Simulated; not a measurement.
# Cs2Ag6Se4, a composed functional: a self-consistent calculation at fixed positions

Program: an electronic-structure code (development build), plane waves with its own PAW datasets. The cell is a known structure type with other elements put in, at an estimated volume, with no exact symmetry. It was generated, and needn't be a real material.

## Input

Lengths are in Å, energies in eV and positions fractional. Keys for the starting density, mixing and convergence are left out.

```yaml
crystal:
  lattice:
    - [-0.02552021, 4.29302398, -0.06226479]
    - [8.4546033, -2.19461614, 0.13768176]
    - [3.42010712, 0.09764238, -8.39771635]
  atoms:
    - { symbol: Cs, position: [0.083052, 0.239281, 0.94581] }
    - { symbol: Cs, position: [0.794174, 0.752303, 0.04507] }
    - { symbol: Ag, position: [0.595763, 0.208929, 0.354445] }
    - { symbol: Ag, position: [0.430387, 0.815741, 0.618774] }
    - { symbol: Se, position: [0.581714, 0.025169, 0.764764] }
    - { symbol: Se, position: [0.42473, 0.929508, 0.19397] }
    - { symbol: Ag, position: [0.062024, 0.15339, 0.645125] }
    - { symbol: Ag, position: [0.921297, 0.859626, 0.405778] }
    - { symbol: Se, position: [0.188614, 0.360019, 0.335235] }
    - { symbol: Se, position: [0.878745, 0.621168, 0.663452] }
    - { symbol: Ag, position: [0.721244, 0.362545, 0.537005] }
    - { symbol: Ag, position: [0.338765, 0.627553, 0.444089] }
kpoints:
  mp_grid: { grid: [5, 3, 2], shift: [0.0, 0.5, 0.5] }
magnetization:
  spin_polarized: false
scf:
  occupations: { method: fermi_dirac }
  lower_state_search: "off"
hamiltonian:
  pseudopotentials: { kind: paw }
  xc: { exchange: rpw86, correlation: pbe }
basis:
  ecutwfc: 420
```

## Result

- Free energy: -79281.9575 eV per cell, -6606.8298 eV per atom (its zero depends on the PAW datasets)
- Energy extrapolated to zero smearing: -79281.9503 eV per cell
- Valence electrons: 196
- k-points at the start of the run: 15
- Spin: not polarised

Electrons near each atom are the smooth valence density's integral over a sphere (radii in Å: Cs 1.40, Ag 1.40, Se 1.40). The spheres may overlap, only waves up to 11 Å⁻¹ are summed, and the values aren't ionic charges.

| Atom | Electrons |
|---|---|
| Cs 1 | 6.69 |
| Cs 2 | 6.73 |
| Ag 3 | 18.20 |
| Ag 4 | 18.21 |
| Se 5 | 15.46 |
| Se 6 | 15.03 |
| Ag 7 | 18.46 |
| Ag 8 | 18.14 |
| Se 9 | 15.17 |
| Se 10 | 15.11 |
| Ag 11 | 18.20 |
| Ag 12 | 18.11 |

Long-wave Fourier components of the smooth valence density, as the integral over the cell of the density times exp(-iG·r), in electrons:

| h k l | d, Å | Re | Im |
|---|---|---|---|
| 0 0 1 | 8.438 | -78.6 | 1.28 |
| 0 1 0 | 7.857 | 17.9 | 0.43 |
| 0 1 1 | 7.215 | 12.4 | 5.50 |
| 0 1 -1 | 4.922 | 19.1 | -5.12 |
| 0 1 2 | 4.458 | -9.53 | 1.03 |
| 0 0 2 | 4.219 | -2.68 | -3.82 |
| 0 2 1 | 4.197 | 52.8 | 2.63 |
| 1 -1 0 | 4.163 | -21.5 | 11.0 |
| 1 0 0 | 4.118 | -12.7 | 5.29 |
| 0 2 0 | 3.929 | -24.4 | 9.23 |
| 1 0 1 | 3.894 | -14.6 | 7.32 |
| 1 -1 -1 | 3.840 | 8.77 | 3.01 |
| 1 -1 1 | 3.634 | 4.31 | -3.70 |
| 0 2 2 | 3.607 | -29.8 | 3.93 |

This state isn't known to be the ground state.
